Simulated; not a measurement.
# Rh2Ru3, PBE +U: a self-consistent calculation at fixed positions

Program: an electronic-structure code (development build), plane waves with its own PAW datasets. The cell is a crystal's, with a point defect. It was generated, and needn't be a real material.

## Input

Lengths are in Å, energies in eV and positions fractional. Keys for the starting density, mixing and convergence are left out.

```yaml
crystal:
  lattice:
    - [0.012065, 3.384216, 3.376665]
    - [3.387794, 0.010444, 3.378286]
    - [3.389815, 3.387858, 0.008423]
  atoms:
    - { symbol: Rh, position: [0.98632, 0.027792, 0.996418] }
    - { symbol: Rh, position: [0.234595, 0.263449, 0.243395] }
    - { symbol: Ru, position: [0.64494, 0.605904, 0.641131] }
    - { symbol: Ru, position: [0.109885, 0.629782, 0.655998] }
    - { symbol: Ru, position: [0.612052, 0.162911, 0.612557] }
kpoints:
  mp_grid: { grid: [5, 5, 5], shift: [0.0, 0.0, 0.0] }
magnetization:
  spin_polarized: false
scf:
  occupations: { method: fermi_dirac, width: 0.0727 }
  lower_state_search: "off"
hamiltonian:
  pseudopotentials: { kind: paw }
  xc: pbe
  hubbard:
    projectors: all-electron-ortho-atomic
    sites:
      - { species: Rh, l: d, u: 2.32, j: 0.59 }
      - { species: Ru, l: d, u: 1.37, j: 0.84 }
basis:
  ecutwfc: 420
```

## Result

- Free energy: -30434.1118 eV per cell, -6086.8224 eV per atom (its zero depends on the PAW datasets)
- Energy extrapolated to zero smearing: -30434.0451 eV per cell
- Valence electrons: 82
- k-points at the start of the run: 63
- Spin: not polarised

Electrons near each atom are the smooth valence density's integral over a sphere (radii in Å: Rh 1.40, Ru 1.40). The spheres may overlap, only waves up to 11 Å⁻¹ are summed, and the values aren't ionic charges.

| Atom | Electrons |
|---|---|
| Rh 1 | 16.26 |
| Rh 2 | 16.26 |
| Ru 3 | 15.61 |
| Ru 4 | 15.59 |
| Ru 5 | 15.59 |

Eigenvalues of the Hubbard occupation matrices (for one spin):

- Rh 1 4d: 0.78 0.80 0.84 0.85 0.87
- Rh 2 4d: 0.78 0.80 0.84 0.86 0.88
- Ru 3 4d: 0.67 0.68 0.69 0.74 0.79
- Ru 4 4d: 0.68 0.68 0.69 0.74 0.78
- Ru 5 4d: 0.67 0.68 0.70 0.73 0.79

Long-wave Fourier components of the smooth valence density, as its integral over the cell times exp(-iG·r), in electrons:

| h k l | d, Å | Re | Im |
|---|---|---|---|
| 1 1 1 | 3.914 | 3.00 | 4.55 |
| 0 0 1 | 3.901 | -9.36 | 13.8 |
| 0 1 0 | 3.897 | 0.37 | -9.21 |
| 1 0 0 | 3.895 | 6.90 | -2.27 |
| 0 1 1 | 3.383 | -0.55 | -11.7 |
| 1 0 1 | 3.381 | 0.38 | -10.5 |
| 1 1 0 | 3.373 | 0.86 | 9.17 |
| 1 1 2 | 2.396 | 24.3 | -0.41 |
| 1 2 1 | 2.392 | 9.61 | -1.25 |
| 2 1 1 | 2.390 | 9.67 | 3.46 |
| 1 -1 0 | 2.386 | 9.32 | -1.38 |
| 0 1 -1 | 2.385 | 24.3 | 2.50 |
| 1 0 -1 | 2.385 | 24.7 | -1.31 |
| 1 2 2 | 2.044 | 11.2 | -12.6 |

This state isn't known to be the ground state.
